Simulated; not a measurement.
# I4S6K2, r2SCAN: a self-consistent calculation at fixed positions

Program: an electronic-structure code (development build), plane waves with its own PAW datasets. The cell is a known structure type with other elements put in, then strained and with its atoms displaced. It was generated, and needn't be a real material.

## Input

Lengths are in Å, energies in eV and positions fractional. Keys for the starting density, mixing and convergence are left out.

```yaml
crystal:
  lattice:
    - [7.552615, 0.110659, 0.003662]
    - [-3.680474, 6.457241, -0.021481]
    - [-3.74103, 2.094873, 7.108495]
  atoms:
    - { symbol: I, position: [0.021278, 0.501896, 0.492894] }
    - { symbol: I, position: [0.499012, 0.987326, 0.504943] }
    - { symbol: I, position: [0.982459, 0.999559, 0.499513] }
    - { symbol: S, position: [0.727833, 0.283462, 0.697653] }
    - { symbol: S, position: [0.730879, 0.773021, 0.687115] }
    - { symbol: S, position: [0.239377, 0.297747, 0.674858] }
    - { symbol: S, position: [0.254846, 0.720935, 0.315673] }
    - { symbol: S, position: [0.766776, 0.761456, 0.309868] }
    - { symbol: S, position: [0.277605, 0.209394, 0.339252] }
    - { symbol: K, position: [0.714862, 0.320055, 0.106294] }
    - { symbol: K, position: [0.288638, 0.696482, 0.896516] }
    - { symbol: I, position: [0.509534, 0.523917, 0.481693] }
kpoints:
  mp_grid: { grid: [3, 3, 3], shift: [0.0, 0.5, 0.5] }
magnetization:
  spin_polarized: false
scf:
  occupations: { method: fermi_dirac }
  lower_state_search: "off"
hamiltonian:
  pseudopotentials: { kind: paw }
  xc: r2scan
basis:
  ecutwfc: 500
```

## Result

- Free energy: -38624.7753 eV per cell, -3218.7313 eV per atom (its zero depends on the PAW datasets)
- Energy extrapolated to zero smearing: -38624.6719 eV per cell
- Valence electrons: 122
- k-points at the start of the run: 14
- Spin: not polarised

Electrons near each atom are the smooth valence density's integral over a sphere (radii in Å: I 1.40, S 1.32, K 1.40). The spheres may overlap, only waves up to 11 Å⁻¹ are summed, and the values aren't ionic charges.

| Atom | Electrons |
|---|---|
| I 1 | 15.24 |
| I 2 | 15.20 |
| I 3 | 15.22 |
| S 4 | 5.27 |
| S 5 | 5.47 |
| S 6 | 5.46 |
| S 7 | 5.54 |
| S 8 | 5.46 |
| S 9 | 5.42 |
| K 10 | 7.80 |
| K 11 | 7.79 |
| I 12 | 15.22 |

Long-wave Fourier components of the smooth valence density, as its integral over the cell times exp(-iG·r), in electrons:

| h k l | d, Å | Re | Im |
|---|---|---|---|
| 0 0 1 | 7.117 | -61.0 | -1.67 |
| 1 0 0 | 6.316 | -4.96 | 0.52 |
| 0 1 0 | 6.238 | -6.48 | 4.08 |
| 1 -1 -1 | 6.168 | -6.90 | -4.46 |
| 1 0 -1 | 5.629 | -1.85 | 1.10 |
| 0 1 1 | 5.544 | -3.22 | -1.59 |
| 1 -1 0 | 5.530 | -2.70 | 5.26 |
| 1 0 1 | 4.150 | -1.21 | 0.77 |
| 0 1 -1 | 4.140 | -4.15 | -3.26 |
| 1 -1 -2 | 4.104 | -1.07 | 2.59 |
| 1 1 0 | 3.812 | 4.59 | 0.40 |
| 2 -1 -1 | 3.775 | 4.70 | -8.24 |
| 1 -2 -1 | 3.716 | 4.50 | 3.49 |
| 1 0 -2 | 3.591 | -15.3 | -0.71 |

This state isn't known to be the ground state.
